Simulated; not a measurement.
# Zn4O4H4F4I, PBE: a self-consistent calculation at fixed positions

Program: an electronic-structure code (development build), plane waves with its own PAW datasets. The cell is a crystal's, with a point defect. It was generated, and needn't be a real material.

## Input

Lengths are in Å, energies in eV and positions fractional. Keys for the starting density, mixing and convergence are left out.

```yaml
crystal:
  lattice:
    - [10.898628, 0.122783, -0.066937]
    - [0.037364, 3.367007, 0.036809]
    - [-0.030867, 0.055779, 5.110032]
  atoms:
    - { symbol: Zn, position: [0.140583, 0.766125, 0.528098] }
    - { symbol: Zn, position: [0.353456, 0.245638, 0.028558] }
    - { symbol: Zn, position: [0.642093, 0.733567, 0.977188] }
    - { symbol: Zn, position: [0.865126, 0.241392, 0.478782] }
    - { symbol: O, position: [0.450494, 0.733326, 0.795096] }
    - { symbol: O, position: [0.049829, 0.236803, 0.275819] }
    - { symbol: O, position: [0.953622, 0.751099, 0.714374] }
    - { symbol: O, position: [0.547128, 0.261442, 0.213867] }
    - { symbol: H, position: [0.940847, 0.767397, 0.909912] }
    - { symbol: H, position: [0.566951, 0.264443, 0.400545] }
    - { symbol: H, position: [0.442683, 0.748043, 0.603577] }
    - { symbol: H, position: [0.055406, 0.275168, 0.086161] }
    - { symbol: F, position: [0.210828, 0.25316, 0.778716] }
    - { symbol: F, position: [0.290229, 0.744284, 0.265324] }
    - { symbol: F, position: [0.701789, 0.238843, 0.718668] }
    - { symbol: F, position: [0.793586, 0.743816, 0.221551] }
    - { symbol: I, position: [0.316755, 0.239726, 0.516903] }
kpoints:
  mp_grid: { grid: [2, 5, 4], shift: [0.5, 0.5, 0.5] }
magnetization:
  spin_polarized: false
scf:
  occupations: { method: fermi_dirac }
  lower_state_search: "off"
hamiltonian:
  pseudopotentials: { kind: paw }
  xc: pbe
basis:
  ecutwfc: 420
```

## Result

- Free energy: -26346.3574 eV per cell, -1549.7857 eV per atom (its zero depends on the PAW datasets)
- Energy extrapolated to zero smearing: -26346.3131 eV per cell
- Valence electrons: 121
- k-points at the start of the run: 20
- Spin: not polarised

Electrons near each atom are the smooth valence density's integral over a sphere (radii in Å: Zn 1.40, O 0.95, H 0.66, F 0.96, I 1.40). The spheres may overlap, only waves up to 11 Å⁻¹ are summed, and the values aren't ionic charges.

| Atom | Electrons |
|---|---|
| Zn 1 | 11.33 |
| Zn 2 | 11.40 |
| Zn 3 | 10.93 |
| Zn 4 | 10.85 |
| O 5 | 5.78 |
| O 6 | 5.76 |
| O 7 | 5.73 |
| O 8 | 5.76 |
| H 9 | 0.93 |
| H 10 | 1.03 |
| H 11 | 1.06 |
| H 12 | 1.03 |
| F 13 | 6.93 |
| F 14 | 6.85 |
| F 15 | 6.65 |
| F 16 | 6.66 |
| I 17 | 16.10 |

Long-wave Fourier components of the smooth valence density, as its integral over the cell times exp(-iG·r), in electrons:

| h k l | d, Å | Re | Im |
|---|---|---|---|
| 1 0 0 | 10.896 | -6.07 | -15.5 |
| 2 0 0 | 5.448 | -19.5 | 10.1 |
| 0 0 1 | 5.109 | -12.6 | 1.19 |
| 1 0 -1 | 4.648 | -21.9 | 12.0 |
| 1 0 1 | 4.604 | -19.8 | 10.7 |
| 2 0 -1 | 3.750 | 2.10 | -7.87 |
| 2 0 1 | 3.704 | 11.2 | -9.03 |
| 3 0 0 | 3.632 | 12.7 | 5.82 |
| 0 1 0 | 3.366 | 0.80 | -11.1 |
| 1 1 0 | 3.236 | -8.15 | 3.06 |
| 1 -1 0 | 3.196 | 12.2 | -5.83 |
| 3 0 -1 | 2.978 | 15.7 | -4.84 |
| 3 0 1 | 2.943 | 14.9 | -1.83 |
| 2 1 0 | 2.893 | 16.4 | 6.82 |

This state isn't known to be the ground state.
